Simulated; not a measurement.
# Cl8Tl2PdHg, PBE: a self-consistent calculation at fixed positions

Program: an electronic-structure code (development build), plane waves with its own PAW datasets. The cell is a crystal's, with a point defect. It was generated, and needn't be a real material.

## Input

Lengths are in Å, energies in eV and positions fractional. Keys for the starting density, mixing and convergence are left out.

```yaml
crystal:
  lattice:
    - [5.79337, 3.295451, 0.083035]
    - [5.922343, -3.51318, 0.043798]
    - [3.225236, -0.115518, -9.273314]
  atoms:
    - { symbol: Cl, position: [0.900655, 0.92133, 0.715561] }
    - { symbol: Cl, position: [0.074089, 0.099737, 0.292417] }
    - { symbol: Tl, position: [0.414589, 0.376662, 0.823755] }
    - { symbol: Tl, position: [0.629907, 0.5837, 0.168649] }
    - { symbol: Pd, position: [0.020577, 0.003661, 0.985529] }
    - { symbol: Cl, position: [0.295212, 0.364519, 0.454256] }
    - { symbol: Cl, position: [0.637902, 0.681097, 0.498623] }
    - { symbol: Hg, position: [0.861484, 0.911856, 0.373646] }
    - { symbol: Cl, position: [0.870557, 0.395036, 0.872739] }
    - { symbol: Cl, position: [0.630806, 0.119025, 0.109789] }
    - { symbol: Cl, position: [0.089019, 0.610363, 0.108156] }
    - { symbol: Cl, position: [0.341587, 0.913764, 0.863931] }
kpoints:
  mp_grid: { grid: [3, 3, 2], shift: [0.0, 0.5, 0.5] }
magnetization:
  spin_polarized: false
scf:
  occupations: { method: fermi_dirac }
  lower_state_search: "off"
hamiltonian:
  pseudopotentials: { kind: paw }
  xc: pbe
basis:
  ecutwfc: 420
```

## Result

- Free energy: -52315.7681 eV per cell, -4359.6473 eV per atom (its zero depends on the PAW datasets)
- Energy extrapolated to zero smearing: -52315.5282 eV per cell
- Valence electrons: 120
- k-points at the start of the run: 9
- Spin: not polarised

Electrons near each atom are the smooth valence density's integral over a sphere (radii in Å: Cl 1.28, Tl 1.40, Pd 1.40, Hg 1.40). The spheres may overlap, only waves up to 11 Å⁻¹ are summed, and the values aren't ionic charges.

| Atom | Electrons |
|---|---|
| Cl 1 | 6.01 |
| Cl 2 | 6.24 |
| Tl 3 | 11.06 |
| Tl 4 | 11.08 |
| Pd 5 | 17.43 |
| Cl 6 | 5.99 |
| Cl 7 | 6.07 |
| Hg 8 | 18.51 |
| Cl 9 | 6.13 |
| Cl 10 | 6.18 |
| Cl 11 | 6.13 |
| Cl 12 | 6.39 |

Long-wave Fourier components of the smooth valence density, as its integral over the cell times exp(-iG·r), in electrons:

| h k l | d, Å | Re | Im |
|---|---|---|---|
| 0 0 1 | 9.307 | 17.8 | -12.0 |
| 0 1 0 | 5.885 | 17.4 | 6.07 |
| 1 0 0 | 5.722 | 16.7 | 13.5 |
| 1 1 1 | 5.617 | 19.4 | -11.5 |
| 1 1 0 | 5.551 | 19.9 | 13.9 |
| 0 1 1 | 5.433 | 11.6 | -14.2 |
| 1 0 1 | 5.247 | 19.1 | -16.0 |
| 0 0 2 | 4.654 | 5.09 | 21.7 |
| 0 1 -1 | 4.615 | -8.66 | -2.85 |
| 1 0 -1 | 4.571 | -9.53 | -0.23 |
| 1 1 2 | 4.303 | -5.75 | 2.89 |
| 1 1 -1 | 4.215 | 14.9 | -12.7 |
| 0 1 2 | 4.017 | 14.1 | 17.8 |
| 1 0 2 | 3.917 | 13.9 | 7.84 |

This state isn't known to be the ground state.
